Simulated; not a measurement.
# Os2HfSi2, r2SCAN: a self-consistent calculation at fixed positions

Program: an electronic-structure code (development build), plane waves with its own PAW datasets. The cell is a known structure type with other elements put in, then strained and with its atoms displaced. It was generated, and needn't be a real material.

## Input

Lengths are in Å, energies in eV and positions fractional. Keys for the starting density, mixing and convergence are left out.

```yaml
crystal:
  lattice:
    - [0.035119, 4.191236, 0.046635]
    - [4.109652, 0.035119, -0.017977]
    - [2.093273, 2.058992, -4.77511]
  atoms:
    - { symbol: Os, position: [0.722203, 0.244574, 0.522534] }
    - { symbol: Os, position: [0.174951, 0.773254, 0.517046] }
    - { symbol: Hf, position: [0.002984, 0.990219, 0.022866] }
    - { symbol: Si, position: [0.373189, 0.403116, 0.238695] }
    - { symbol: Si, position: [0.605576, 0.51426, 0.762917] }
kpoints:
  mp_grid: { grid: [5, 5, 4], shift: [0.0, 0.5, 0.0] }
magnetization:
  spin_polarized: false
scf:
  occupations: { method: fermi_dirac, width: 0.053 }
  lower_state_search: "off"
hamiltonian:
  pseudopotentials: { kind: paw }
  xc: r2scan
basis:
  ecutwfc: 500
```

## Result

- Free energy: -39806.9926 eV per cell, -7961.3985 eV per atom (its zero depends on the PAW datasets)
- Energy extrapolated to zero smearing: -39806.9817 eV per cell
- Valence electrons: 66
- k-points at the start of the run: 51
- Spin: not polarised

Electrons near each atom are the smooth valence density's integral over a sphere (radii in Å: Os 1.40, Hf 1.40, Si 1.40). The spheres may overlap, only waves up to 11 Å⁻¹ are summed, and the values aren't ionic charges.

| Atom | Electrons |
|---|---|
| Os 1 | 15.33 |
| Os 2 | 15.10 |
| Hf 3 | 23.69 |
| Si 4 | 3.91 |
| Si 5 | 4.78 |

Long-wave Fourier components of the smooth valence density, as its integral over the cell times exp(-iG·r), in electrons:

| h k l | d, Å | Re | Im |
|---|---|---|---|
| 0 0 1 | 4.788 | -3.46 | 0.09 |
| 1 0 0 | 3.871 | 20.3 | 0.51 |
| 1 0 1 | 3.807 | 13.2 | -4.16 |
| 0 1 1 | 3.789 | 16.7 | -1.70 |
| 0 1 0 | 3.764 | 18.3 | 0.21 |
| 1 1 1 | 2.959 | 1.05 | -3.66 |
| 1 -1 0 | 2.909 | 2.72 | -8.28 |
| 1 0 -1 | 2.567 | 14.3 | 1.07 |
| 0 1 2 | 2.532 | 16.5 | -3.37 |
| 1 1 0 | 2.528 | 30.1 | 4.70 |
| 1 0 2 | 2.512 | 17.8 | -4.31 |
| 1 -1 -1 | 2.511 | 27.3 | 8.05 |
| 0 1 -1 | 2.510 | 13.5 | 3.11 |
| 1 1 2 | 2.507 | 28.9 | -3.56 |

This state isn't known to be the ground state.
